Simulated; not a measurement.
# Ga3Pt5, r2SCAN: a self-consistent calculation at fixed positions

Program: an electronic-structure code (development build), plane waves with its own PAW datasets. The cell matches entry 1523253 of the Crystallography Open Database, at 1.018 times its volume per atom.

## Input

Lengths are in Å, energies in eV and positions fractional. Keys for the starting density, mixing and convergence are left out.

```yaml
crystal:
  lattice:
    - [4.039711, 3.742429, 0.0]
    - [4.039711, -3.742429, 0.0]
    - [0.0, 0.0, -3.971804]
  atoms:
    - { symbol: Ga, position: [0.25, 0.25, 0.5] }
    - { symbol: Ga, position: [0.75, 0.75, 0.5] }
    - { symbol: Pt, position: [0.5, 0.0, 0.0] }
    - { symbol: Pt, position: [0.0, 0.5, 0.0] }
    - { symbol: Pt, position: [0.5, 0.5, 0.0] }
    - { symbol: Ga, position: [0.0, 0.0, 0.0] }
    - { symbol: Pt, position: [0.225, 0.775, 0.5] }
    - { symbol: Pt, position: [0.775, 0.225, 0.5] }
kpoints:
  mp_grid: { grid: [4, 4, 5], shift: [0.0, 0.0, 0.0] }
magnetization:
  spin_polarized: false
scf:
  occupations: { method: gaussian, width: 0.0255 }
  lower_state_search: "off"
hamiltonian:
  pseudopotentials: { kind: paw }
  xc: r2scan
basis:
  ecutwfc: 500
```

## Result

- Free energy: -74059.0322 eV per cell, -9257.3790 eV per atom (its zero depends on the PAW datasets)
- Energy extrapolated to zero smearing: -74059.0309 eV per cell
- Valence electrons: 129
- k-points at the start of the run: 21
- Spin: not polarised

Electrons near each atom are the smooth valence density's integral over a sphere (radii in Å: Ga 1.40, Pt 1.40). The spheres may overlap, only waves up to 11 Å⁻¹ are summed, and the values aren't ionic charges.

| Atom | Electrons |
|---|---|
| Ga 1 | 12.12 |
| Ga 2 | 12.12 |
| Pt 3 | 17.12 |
| Pt 4 | 17.12 |
| Pt 5 | 17.02 |
| Ga 6 | 12.25 |
| Pt 7 | 17.17 |
| Pt 8 | 17.17 |

Long-wave Fourier components of the smooth valence density, as its integral over the cell times exp(-iG·r), in electrons:

| h k l | d, Å | Re | Im |
|---|---|---|---|
| 0 1 0 | 5.491 | 0.84 | 0.00 |
| 1 0 0 | 5.491 | 0.84 | 0.00 |
| 1 1 0 | 4.040 | 3.17 | 0.00 |
| 0 0 1 | 3.972 | 3.08 | 0.00 |
| 1 -1 0 | 3.742 | -7.22 | 0.00 |
| 0 1 1 | 3.218 | -5.85 | 0.00 |
| 0 1 -1 | 3.218 | -5.85 | 0.00 |
| 1 0 1 | 3.218 | -5.85 | 0.00 |
| 1 0 -1 | 3.218 | -5.85 | 0.00 |
| 1 1 1 | 2.832 | -4.59 | 0.00 |
| 1 1 -1 | 2.832 | -4.59 | 0.00 |
| 0 2 0 | 2.745 | 2.39 | 0.00 |
| 2 0 0 | 2.745 | 2.39 | 0.00 |
| 1 -1 1 | 2.724 | 0.33 | 0.00 |

This state isn't known to be the ground state.
